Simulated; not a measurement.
# Br5Ti2Cs2, r2SCAN: a self-consistent calculation at fixed positions

Program: an electronic-structure code (development build), plane waves with its own PAW datasets. The cell is a crystal's, with a point defect. It was generated, and needn't be a real material.

## Input

Lengths are in Å, energies in eV and positions fractional. Keys for the starting density, mixing and convergence are left out.

```yaml
crystal:
  lattice:
    - [3.855513, 6.68196, -0.056636]
    - [-3.853059, 6.680544, 0.019348]
    - [-0.063092, -0.017876, 6.410014]
  atoms:
    - { symbol: Br, position: [0.116849, 0.182108, 0.256389] }
    - { symbol: Br, position: [0.81201, 0.354543, 0.758615] }
    - { symbol: Br, position: [0.713206, 0.162749, 0.18296] }
    - { symbol: Br, position: [0.806865, 0.831606, 0.721234] }
    - { symbol: Br, position: [0.314967, 0.857228, 0.736277] }
    - { symbol: Ti, position: [0.012718, 0.004528, 0.036018] }
    - { symbol: Ti, position: [0.010909, 0.990093, 0.470345] }
    - { symbol: Cs, position: [0.338179, 0.319375, 0.781832] }
    - { symbol: Cs, position: [0.627255, 0.672852, 0.257261] }
kpoints:
  mp_grid: { grid: [3, 3, 3], shift: [0.5, 0.5, 0.5] }
magnetization:
  spin_polarized: false
scf:
  occupations: { method: fermi_dirac }
  lower_state_search: "off"
hamiltonian:
  pseudopotentials: { kind: paw }
  xc: r2scan
basis:
  ecutwfc: 500
```

## Result

- Free energy: -30355.3377 eV per cell, -3372.8153 eV per atom (its zero depends on the PAW datasets)
- Energy extrapolated to zero smearing: -30355.2051 eV per cell
- Valence electrons: 77
- k-points at the start of the run: 14
- Spin: not polarised

Electrons near each atom are the smooth valence density's integral over a sphere (radii in Å: Br 1.40, Ti 1.40, Cs 1.40). The spheres may overlap, only waves up to 11 Å⁻¹ are summed, and the values aren't ionic charges.

| Atom | Electrons |
|---|---|
| Br 1 | 6.29 |
| Br 2 | 6.11 |
| Br 3 | 6.32 |
| Br 4 | 6.08 |
| Br 5 | 6.14 |
| Ti 6 | 11.01 |
| Ti 7 | 10.71 |
| Cs 8 | 6.67 |
| Cs 9 | 6.67 |

Long-wave Fourier components of the smooth valence density, as its integral over the cell times exp(-iG·r), in electrons:

| h k l | d, Å | Re | Im |
|---|---|---|---|
| 1 1 0 | 6.681 | 19.5 | -9.30 |
| 1 0 0 | 6.677 | 17.7 | 4.98 |
| 0 1 0 | 6.676 | 23.4 | -4.95 |
| 0 0 1 | 6.409 | 1.85 | 1.79 |
| 1 0 -1 | 4.670 | -5.48 | 4.73 |
| 0 1 1 | 4.657 | -2.80 | -10.5 |
| 1 1 -1 | 4.638 | 7.70 | 6.67 |
| 1 1 1 | 4.612 | -4.95 | -4.09 |
| 0 1 -1 | 4.591 | 2.14 | 0.77 |
| 1 0 1 | 4.579 | 3.17 | -3.34 |
| 2 1 0 | 3.857 | 14.5 | -1.34 |
| 1 2 0 | 3.856 | 21.6 | -1.71 |
| 1 -1 0 | 3.854 | 21.6 | 0.44 |
| 2 2 0 | 3.341 | 4.28 | -6.91 |

This state isn't known to be the ground state.
